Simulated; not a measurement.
# FS4Na3, r2SCAN: a self-consistent calculation at fixed positions

Program: an electronic-structure code (development build), plane waves with its own PAW datasets. The cell is a known structure type with other elements put in, then strained and with its atoms displaced. It was generated, and needn't be a real material.

## Input

Lengths are in Å, energies in eV and positions fractional. Keys for the starting density, mixing and convergence are left out.

```yaml
crystal:
  lattice:
    - [-3.567257, 3.505271, 3.637121]
    - [3.534347, -3.480781, 3.57972]
    - [3.589608, 3.503132, -3.61263]
  atoms:
    - { symbol: F, position: [0.997987, 0.000326, 0.010612] }
    - { symbol: S, position: [0.388639, 0.354008, 0.375545] }
    - { symbol: S, position: [0.614458, 0.998918, 0.995468] }
    - { symbol: S, position: [0.005577, 0.003094, 0.632509] }
    - { symbol: S, position: [0.041106, 0.653918, 0.994572] }
    - { symbol: Na, position: [0.005171, 0.488406, 0.501008] }
    - { symbol: Na, position: [0.526539, 0.996611, 0.472297] }
    - { symbol: Na, position: [0.498151, 0.494493, 0.027387] }
kpoints:
  mp_grid: { grid: [4, 4, 4], shift: [0.0, 0.0, 0.0] }
magnetization:
  spin_polarized: false
scf:
  occupations: { method: fermi_dirac, width: 0.0115 }
  lower_state_search: "off"
hamiltonian:
  pseudopotentials: { kind: paw }
  xc: r2scan
basis:
  ecutwfc: 500
```

## Result

- Free energy: -8897.3353 eV per cell, -1112.1669 eV per atom (its zero depends on the PAW datasets)
- Energy extrapolated to zero smearing: -8897.3353 eV per cell
- Valence electrons: 58
- k-points at the start of the run: 36
- Spin: not polarised

Electrons near each atom are the smooth valence density's integral over a sphere (radii in Å: F 0.96, S 1.32, Na 1.40). The spheres may overlap, only waves up to 11 Å⁻¹ are summed, and the values aren't ionic charges.

| Atom | Electrons |
|---|---|
| F 1 | 6.52 |
| S 2 | 4.96 |
| S 3 | 4.93 |
| S 4 | 4.95 |
| S 5 | 4.95 |
| Na 6 | 8.22 |
| Na 7 | 8.27 |
| Na 8 | 8.20 |

Long-wave Fourier components of the smooth valence density, as its integral over the cell times exp(-iG·r), in electrons:

| h k l | d, Å | Re | Im |
|---|---|---|---|
| 1 0 -1 | 5.093 | 0.51 | -5.17 |
| 0 1 0 | 5.046 | 2.27 | -0.63 |
| 1 0 0 | 5.045 | 0.59 | -0.20 |
| 0 0 1 | 5.012 | 1.20 | -2.61 |
| 0 1 -1 | 5.010 | 2.15 | 1.64 |
| 1 -1 0 | 4.980 | 0.75 | 1.24 |
| 1 1 -1 | 3.608 | 18.3 | 0.69 |
| 1 -1 -1 | 3.562 | 17.3 | -1.10 |
| 1 -1 1 | 3.504 | 16.9 | -1.93 |
| 2 0 -1 | 2.938 | -2.08 | -1.54 |
| 1 1 -2 | 2.930 | -1.24 | 12.7 |
| 1 1 0 | 2.926 | -1.66 | 7.37 |
| 1 0 -2 | 2.918 | -1.36 | 6.93 |
| 2 -1 -1 | 2.912 | -1.84 | -3.99 |

This state isn't known to be the ground state.
